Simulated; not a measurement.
# Si2Ni4Ce2, a composed functional: a self-consistent calculation at fixed positions

Program: an electronic-structure code (development build), plane waves with its own PAW datasets. The cell is a known structure type with other elements put in, then strained and with its atoms displaced. It was generated, and needn't be a real material.

## Input

Lengths are in Å, energies in eV and positions fractional. Keys for the starting density, mixing and convergence are left out.

```yaml
crystal:
  lattice:
    - [4.055995, -0.014635, -0.019032]
    - [2.0601, -8.896619, -0.046321]
    - [0.019155, -0.016887, -4.117542]
  atoms:
    - { symbol: Si, position: [0.314026, 0.352206, 0.743329] }
    - { symbol: Si, position: [0.671327, 0.645682, 0.235702] }
    - { symbol: Ni, position: [0.74508, 0.498192, 0.744156] }
    - { symbol: Ni, position: [0.241597, 0.503245, 0.241529] }
    - { symbol: Ce, position: [0.102275, 0.80702, 0.76726] }
    - { symbol: Ce, position: [0.890607, 0.193364, 0.249599] }
    - { symbol: Ni, position: [0.443889, 0.089038, 0.757276] }
    - { symbol: Ni, position: [0.54236, 0.906475, 0.240096] }
kpoints:
  mp_grid: { grid: [5, 2, 5], shift: [0.5, 0.5, 0.5] }
magnetization:
  spin_polarized: false
scf:
  occupations: { method: fermi_dirac }
  lower_state_search: "off"
hamiltonian:
  pseudopotentials: { kind: paw }
  xc: { exchange: { rpbe: 0.75, slater: 0.25 }, correlation: lyp }
basis:
  ecutwfc: 420
```

## Result

- Free energy: -37572.2905 eV per cell, -4696.5363 eV per atom (its zero depends on the PAW datasets)
- Energy extrapolated to zero smearing: -37572.0198 eV per cell
- Valence electrons: 104
- k-points at the start of the run: 25
- Spin: not polarised

Electrons near each atom are the smooth valence density's integral over a sphere (radii in Å: Si 1.40, Ni 1.38, Ce 1.40). The spheres may overlap, only waves up to 11 Å⁻¹ are summed, and the values aren't ionic charges.

| Atom | Electrons |
|---|---|
| Si 1 | 3.47 |
| Si 2 | 3.51 |
| Ni 3 | 17.67 |
| Ni 4 | 17.67 |
| Ce 5 | 9.30 |
| Ce 6 | 9.29 |
| Ni 7 | 17.64 |
| Ni 8 | 17.65 |

Long-wave Fourier components of the smooth valence density, as its integral over the cell times exp(-iG·r), in electrons:

| h k l | d, Å | Re | Im |
|---|---|---|---|
| 0 1 0 | 8.889 | -2.39 | 0.53 |
| 0 2 0 | 4.444 | 31.8 | 0.09 |
| 0 0 1 | 4.117 | 2.81 | -0.01 |
| 1 1 0 | 3.960 | -19.7 | -1.54 |
| 1 0 0 | 3.948 | -19.9 | -1.09 |
| 0 1 1 | 3.748 | 9.17 | 1.26 |
| 0 1 -1 | 3.724 | -6.58 | 0.76 |
| 1 2 0 | 3.358 | -19.0 | -1.26 |
| 1 -1 0 | 3.336 | -19.4 | -0.53 |
| 0 2 1 | 3.033 | 16.3 | 1.10 |
| 0 2 -1 | 3.008 | -15.5 | -0.37 |
| 0 3 0 | 2.963 | -37.0 | 0.26 |
| 1 1 1 | 2.870 | 12.6 | 1.57 |
| 1 0 1 | 2.860 | -12.7 | -1.94 |

This state isn't known to be the ground state.
